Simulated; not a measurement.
# GaMn3As, a composed functional: a self-consistent calculation at fixed positions

Program: an electronic-structure code (development build), plane waves with its own PAW datasets. The cell is a known structure type with other elements put in, at an estimated volume. It was generated, and needn't be a real material.

## Input

Lengths are in Å, energies in eV and positions fractional. Keys for the starting density, mixing and convergence are left out.

```yaml
crystal:
  lattice:
    - [4.187557, 0.0, 0.0]
    - [0.0, 4.187557, 0.0]
    - [0.0, 0.0, 4.187557]
  atoms:
    - { symbol: Ga, position: [0.0, 0.0, 0.0] }
    - { symbol: Mn, position: [0.0, 0.5, 0.5] }
    - { symbol: Mn, position: [0.5, 0.0, 0.5] }
    - { symbol: Mn, position: [0.5, 0.5, 0.0] }
    - { symbol: As, position: [0.5, 0.5, 0.5] }
kpoints:
  mp_grid: { grid: [3, 3, 3], shift: [0, 0, 0] }
magnetization:
  spin_polarized: false
scf:
  occupations: { method: fermi_dirac }
hamiltonian:
  pseudopotentials: { kind: paw }
  xc:
    exchange: hjs_pbesol
    correlation: pbesol
    exx: { coeff: 0.206, omega: 0.22 }
basis:
  ecutwfc: 420
```

## Result

The hybrid ran on the mesh above. Its free energy and density were then corrected to a 4×4×4 mesh, by adding the change that a PBEsol run showed between the two meshes.

- Free energy: -20193.2635 eV per cell, -4038.6527 eV per atom (its zero depends on the PAW datasets)
- Valence electrons: 73
- k-points at the start of the run: 4
- Spin: not polarised

Electrons near each atom are the smooth valence density's integral over a sphere (radii in Å: Ga 1.40, Mn 1.40, As 1.40). The spheres may overlap, only waves up to 11 Å⁻¹ are summed, and the values aren't ionic charges.

| Atom | Electrons |
|---|---|
| Ga 1 | 11.71 |
| Mn 2 | 15.02 |
| Mn 3 | 15.02 |
| Mn 4 | 15.02 |
| As 5 | 16.05 |

Long-wave Fourier components of the smooth valence density, as its integral over the cell times exp(-iG·r), in electrons:

| h k l | d, Å | Re | Im |
|---|---|---|---|
| 0 0 1 | 4.188 | -13.7 | 0.00 |
| 0 1 0 | 4.188 | -13.7 | 0.00 |
| 1 0 0 | 4.188 | -13.7 | 0.00 |
| 0 1 1 | 2.961 | 8.61 | 0.00 |
| 0 1 -1 | 2.961 | 8.61 | 0.00 |
| 1 0 1 | 2.961 | 8.61 | 0.00 |
| 1 0 -1 | 2.961 | 8.61 | 0.00 |
| 1 1 0 | 2.961 | 8.61 | 0.00 |
| 1 -1 0 | 2.961 | 8.61 | 0.00 |
| 1 1 1 | 2.418 | 26.0 | 0.00 |
| 1 1 -1 | 2.418 | 26.0 | 0.00 |
| 1 -1 1 | 2.418 | 26.0 | 0.00 |
| 1 -1 -1 | 2.418 | 26.0 | 0.00 |
| 0 0 2 | 2.094 | 38.2 | 0.00 |

This state isn't known to be the ground state.
